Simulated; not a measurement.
# KAs4O6Br, PBE: a self-consistent calculation at fixed positions

Program: an electronic-structure code (development build), plane waves with its own PAW datasets. The cell matches entry 9017773 of the Crystallography Open Database, at 0.999 times its volume per atom.

## Input

Lengths are in Å, energies in eV and positions fractional. Keys for the starting density, mixing and convergence are left out.

```yaml
crystal:
  lattice:
    - [5.254856, 0.0, 0.0]
    - [-2.627428, 4.550843, 0.0]
    - [0.0, 0.0, 8.951348]
  atoms:
    - { symbol: K, position: [0.0, 0.0, 0.5] }
    - { symbol: As, position: [0.33333, 0.66667, 0.20796] }
    - { symbol: As, position: [0.66666, 0.33333, 0.20796] }
    - { symbol: As, position: [0.33333, 0.66667, 0.79204] }
    - { symbol: As, position: [0.66667, 0.33334, 0.79204] }
    - { symbol: O, position: [0.5, 0.0, 0.3171] }
    - { symbol: O, position: [0.5, 0.5, 0.3171] }
    - { symbol: O, position: [0.0, 0.5, 0.3171] }
    - { symbol: O, position: [0.0, 0.5, 0.6829] }
    - { symbol: O, position: [0.5, 0.5, 0.6829] }
    - { symbol: O, position: [0.5, 0.0, 0.6829] }
    - { symbol: Br, position: [0.0, 0.0, 0.0] }
kpoints:
  mp_grid: { grid: [4, 4, 2], shift: [0.0, 0.0, 0.5] }
magnetization:
  spin_polarized: false
scf:
  occupations: { method: fermi_dirac }
  lower_state_search: "off"
hamiltonian:
  pseudopotentials: { kind: paw }
  xc: pbe
basis:
  ecutwfc: 420
```

## Result

- Free energy: -27150.9187 eV per cell, -2262.5766 eV per atom (its zero depends on the PAW datasets)
- Energy extrapolated to zero smearing: -27150.9187 eV per cell
- Valence electrons: 112
- k-points at the start of the run: 4
- Spin: not polarised

Electrons near each atom are the smooth valence density's integral over a sphere (radii in Å: K 1.40, As 1.40, O 0.95, Br 1.40). The spheres may overlap, only waves up to 11 Å⁻¹ are summed, and the values aren't ionic charges.

| Atom | Electrons |
|---|---|
| K 1 | 7.78 |
| As 2 | 15.06 |
| As 3 | 15.06 |
| As 4 | 15.06 |
| As 5 | 15.06 |
| O 6 | 5.78 |
| O 7 | 5.78 |
| O 8 | 5.78 |
| O 9 | 5.78 |
| O 10 | 5.78 |
| O 11 | 5.78 |
| Br 12 | 6.05 |

Long-wave Fourier components of the smooth valence density, as its integral over the cell times exp(-iG·r), in electrons:

| h k l | d, Å | Re | Im |
|---|---|---|---|
| 0 0 1 | 8.951 | -1.40 | 0.00 |
| 1 0 0 | 4.551 | -23.3 | 0.00 |
| 1 -1 0 | 4.551 | -23.3 | 0.00 |
| 0 1 0 | 4.551 | -23.3 | 0.00 |
| 0 0 2 | 4.476 | -50.7 | 0.00 |
| 0 1 1 | 4.057 | -3.85 | 0.00 |
| 0 1 -1 | 4.057 | -3.85 | 0.00 |
| 1 0 1 | 4.057 | -3.85 | 0.00 |
| 1 0 -1 | 4.057 | -3.85 | 0.00 |
| 1 -1 1 | 4.057 | -3.85 | 0.00 |
| 1 -1 -1 | 4.057 | -3.85 | 0.00 |
| 1 0 2 | 3.191 | 32.2 | 0.00 |
| 1 0 -2 | 3.191 | 32.2 | 0.00 |
| 1 -1 2 | 3.191 | 32.2 | 0.00 |

This state isn't known to be the ground state.
